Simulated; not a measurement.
# AuPbTb, PBE: a self-consistent calculation at fixed positions

Program: an electronic-structure code (development build), plane waves with its own PAW datasets. The cell is strained, with displaced atoms. It was generated, and needn't be a real material.

## Input

Lengths are in Å, energies in eV and positions fractional. Keys for the starting density, mixing and convergence are left out.

```yaml
crystal:
  lattice:
    - [-0.065427, 3.433574, 3.44192]
    - [3.33627, 0.014611, 3.361882]
    - [3.410014, 3.427281, -0.059134]
  atoms:
    - { symbol: Au, position: [0.210865, 0.249064, 0.263424] }
    - { symbol: Pb, position: [0.961984, 0.003428, 0.991002] }
    - { symbol: Tb, position: [0.516721, 0.52482, 0.506267] }
kpoints:
  mp_grid: { grid: [5, 5, 5], shift: [0.5, 0.5, 0.0] }
magnetization:
  spin_polarized: false
scf:
  occupations: { method: fermi_dirac }
  lower_state_search: "off"
hamiltonian:
  pseudopotentials: { kind: paw }
  xc: pbe
basis:
  ecutwfc: 420
```

## Result

- Free energy: -34996.0488 eV per cell, -11665.3496 eV per atom (its zero depends on the PAW datasets)
- Energy extrapolated to zero smearing: -34995.6183 eV per cell
- Valence electrons: 52
- k-points at the start of the run: 63
- Spin: not polarised

Electrons near each atom are the smooth valence density's integral over a sphere (radii in Å: Au 1.40, Pb 1.40, Tb 1.40). The spheres may overlap, only waves up to 11 Å⁻¹ are summed, and the values aren't ionic charges.

| Atom | Electrons |
|---|---|
| Au 1 | 17.97 |
| Pb 2 | 12.13 |
| Tb 3 | 16.90 |

Long-wave Fourier components of the smooth valence density, as its integral over the cell times exp(-iG·r), in electrons:

| h k l | d, Å | Re | Im |
|---|---|---|---|
| 1 0 0 | 4.007 | -1.03 | -10.2 |
| 0 0 1 | 3.997 | -5.57 | -13.2 |
| 1 1 1 | 3.906 | -6.47 | 20.6 |
| 0 1 0 | 3.884 | -4.08 | -12.2 |
| 1 1 0 | 3.429 | 8.02 | -4.72 |
| 1 0 1 | 3.423 | 7.90 | -1.45 |
| 0 1 1 | 3.404 | 8.00 | -1.16 |
| 1 0 -1 | 2.466 | 24.6 | 3.51 |
| 2 1 1 | 2.430 | 22.5 | 2.74 |
| 1 1 2 | 2.417 | 23.8 | -0.62 |
| 0 1 -1 | 2.415 | 24.5 | -0.72 |
| 1 -1 0 | 2.410 | 24.0 | 4.14 |
| 1 2 1 | 2.368 | 22.8 | -1.24 |
| 2 1 0 | 2.093 | -7.20 | 11.5 |

This state isn't known to be the ground state.
